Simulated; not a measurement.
# Pd4In4Eu4, r2SCAN: a self-consistent calculation at fixed positions

Program: an electronic-structure code (development build), plane waves with its own PAW datasets. The cell matches entry 1524227 of the Crystallography Open Database, at 1.032 times its volume per atom.

## Input

Lengths are in Å, energies in eV and positions fractional. Keys for the starting density, mixing and convergence are left out.

```yaml
crystal:
  lattice:
    - [7.552129, 0.0, 0.0]
    - [0.0, 4.510664, 0.0]
    - [0.0, 0.0, 8.618157]
  atoms:
    - { symbol: Pd, position: [0.1417, 0.25, 0.0623] }
    - { symbol: Pd, position: [0.3583, 0.75, 0.5623] }
    - { symbol: Pd, position: [0.6417, 0.25, 0.4377] }
    - { symbol: Pd, position: [0.8583, 0.75, 0.9377] }
    - { symbol: In, position: [0.2717, 0.25, 0.3741] }
    - { symbol: In, position: [0.2283, 0.75, 0.8741] }
    - { symbol: In, position: [0.7717, 0.25, 0.1259] }
    - { symbol: In, position: [0.7283, 0.75, 0.6259] }
    - { symbol: Eu, position: [0.0348, 0.25, 0.6771] }
    - { symbol: Eu, position: [0.4652, 0.75, 0.1771] }
    - { symbol: Eu, position: [0.5348, 0.25, 0.8229] }
    - { symbol: Eu, position: [0.9652, 0.75, 0.3229] }
kpoints:
  mp_grid: { grid: [3, 4, 2], shift: [0.5, 0.0, 0.0] }
magnetization:
  spin_polarized: false
scf:
  occupations: { method: fermi_dirac }
  lower_state_search: standard
hamiltonian:
  pseudopotentials: { kind: paw }
  xc: r2scan
basis:
  ecutwfc: 500
```

## Result

- Free energy: -85488.7915 eV per cell, -7124.0660 eV per atom (its zero depends on the PAW datasets)
- Energy extrapolated to zero smearing: -85488.4535 eV per cell
- Valence electrons: 192
- k-points at the start of the run: 14 (the crystal's symmetry wasn't imposed)
- Spin: not polarised

Electrons near each atom are the smooth valence density's integral over a sphere (radii in Å: Pd 1.40, In 1.40, Eu 1.40). The spheres may overlap, only waves up to 11 Å⁻¹ are summed, and the values aren't ionic charges.

| Atom | Electrons |
|---|---|
| Pd 1 | 17.19 |
| Pd 2 | 17.19 |
| Pd 3 | 17.19 |
| Pd 4 | 17.19 |
| In 5 | 11.59 |
| In 6 | 11.59 |
| In 7 | 11.59 |
| In 8 | 11.59 |
| Eu 9 | 14.67 |
| Eu 10 | 14.67 |
| Eu 11 | 14.67 |
| Eu 12 | 14.67 |

Long-wave Fourier components of the smooth valence density, as its integral over the cell times exp(-iG·r), in electrons:

| h k l | d, Å | Re | Im |
|---|---|---|---|
| 1 0 1 | 5.680 | 16.9 | 0.00 |
| 1 0 -1 | 5.680 | 16.9 | 0.00 |
| 0 0 2 | 4.309 | 10.6 | 0.00 |
| 0 1 1 | 3.996 | -5.63 | 0.00 |
| 0 1 -1 | 3.996 | 5.63 | 0.00 |
| 2 0 0 | 3.776 | -4.83 | 0.00 |
| 1 0 2 | 3.743 | -1.99 | 0.00 |
| 1 0 -2 | 3.743 | 1.99 | 0.00 |
| 1 1 1 | 3.532 | -9.55 | 0.00 |
| 1 1 -1 | 3.532 | -9.55 | 0.00 |
| 1 -1 1 | 3.532 | 9.54 | 0.00 |
| 1 -1 -1 | 3.532 | 9.54 | 0.00 |
| 2 0 1 | 3.459 | 3.51 | 0.00 |
| 2 0 -1 | 3.459 | -3.51 | 0.00 |

This state isn't known to be the ground state.
